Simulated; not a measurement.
# Al2LuGe2, r2SCANh: a self-consistent calculation at fixed positions

Program: an electronic-structure code (development build), plane waves with its own PAW datasets. The cell matches entry 1537026 of the Crystallography Open Database, at 0.978 times its volume per atom.

## Input

Lengths are in Å, energies in eV and positions fractional. Keys for the starting density, mixing and convergence are left out.

```yaml
crystal:
  lattice:
    - [4.128872, 0.0, 0.0]
    - [-2.064436, 3.575713, 0.0]
    - [0.0, 0.0, 6.565502]
  atoms:
    - { symbol: Al, position: [0.3333, 0.6667, 0.6415] }
    - { symbol: Al, position: [0.6667, 0.3333, 0.3585] }
    - { symbol: Lu, position: [0.0, 0.0, 0.0] }
    - { symbol: Ge, position: [0.3333, 0.6667, 0.25137] }
    - { symbol: Ge, position: [0.6667, 0.3333, 0.74863] }
kpoints:
  mp_grid: { grid: [3, 3, 2], shift: [0, 0, 0] }
magnetization:
  spin_polarized: false
scf:
  occupations: { method: fermi_dirac }
hamiltonian:
  pseudopotentials: { kind: paw }
  xc: r2scanh
basis:
  ecutwfc: 500
```

## Result

The hybrid ran on the mesh above. Its free energy and density were then corrected to a 5×5×3 mesh, by adding the change that an r2SCAN run showed between the two meshes.

- Free energy: -24429.6206 eV per cell, -4885.9241 eV per atom (its zero depends on the PAW datasets)
- Valence electrons: 59
- k-points at the start of the run: 8
- Spin: not polarised

Electrons near each atom are the smooth valence density's integral over a sphere (radii in Å: Al 1.40, Lu 1.40, Ge 1.40). The spheres may overlap, only waves up to 11 Å⁻¹ are summed, and the values aren't ionic charges.

| Atom | Electrons |
|---|---|
| Al 1 | 2.25 |
| Al 2 | 2.25 |
| Lu 3 | 22.83 |
| Ge 4 | 13.36 |
| Ge 5 | 13.36 |

Long-wave Fourier components of the smooth valence density, as its integral over the cell times exp(-iG·r), in electrons:

| h k l | d, Å | Re | Im |
|---|---|---|---|
| 0 0 1 | 6.566 | 19.7 | 0.00 |
| 0 1 0 | 3.576 | 7.22 | 0.00 |
| 1 0 0 | 3.576 | 7.22 | 0.00 |
| 1 -1 0 | 3.576 | 7.21 | 0.00 |
| 0 0 2 | 3.283 | -2.83 | 0.00 |
| 0 1 1 | 3.140 | 34.6 | 0.00 |
| 0 1 -1 | 3.140 | 1.48 | 0.00 |
| 1 0 1 | 3.140 | 1.48 | 0.00 |
| 1 0 -1 | 3.140 | 34.6 | 0.00 |
| 1 -1 1 | 3.140 | 34.6 | 0.00 |
| 1 -1 -1 | 3.140 | 1.48 | 0.00 |
| 0 1 2 | 2.418 | 23.1 | 0.00 |
| 0 1 -2 | 2.418 | 23.5 | 0.00 |
| 1 0 2 | 2.418 | 23.5 | 0.00 |

This state isn't known to be the ground state.
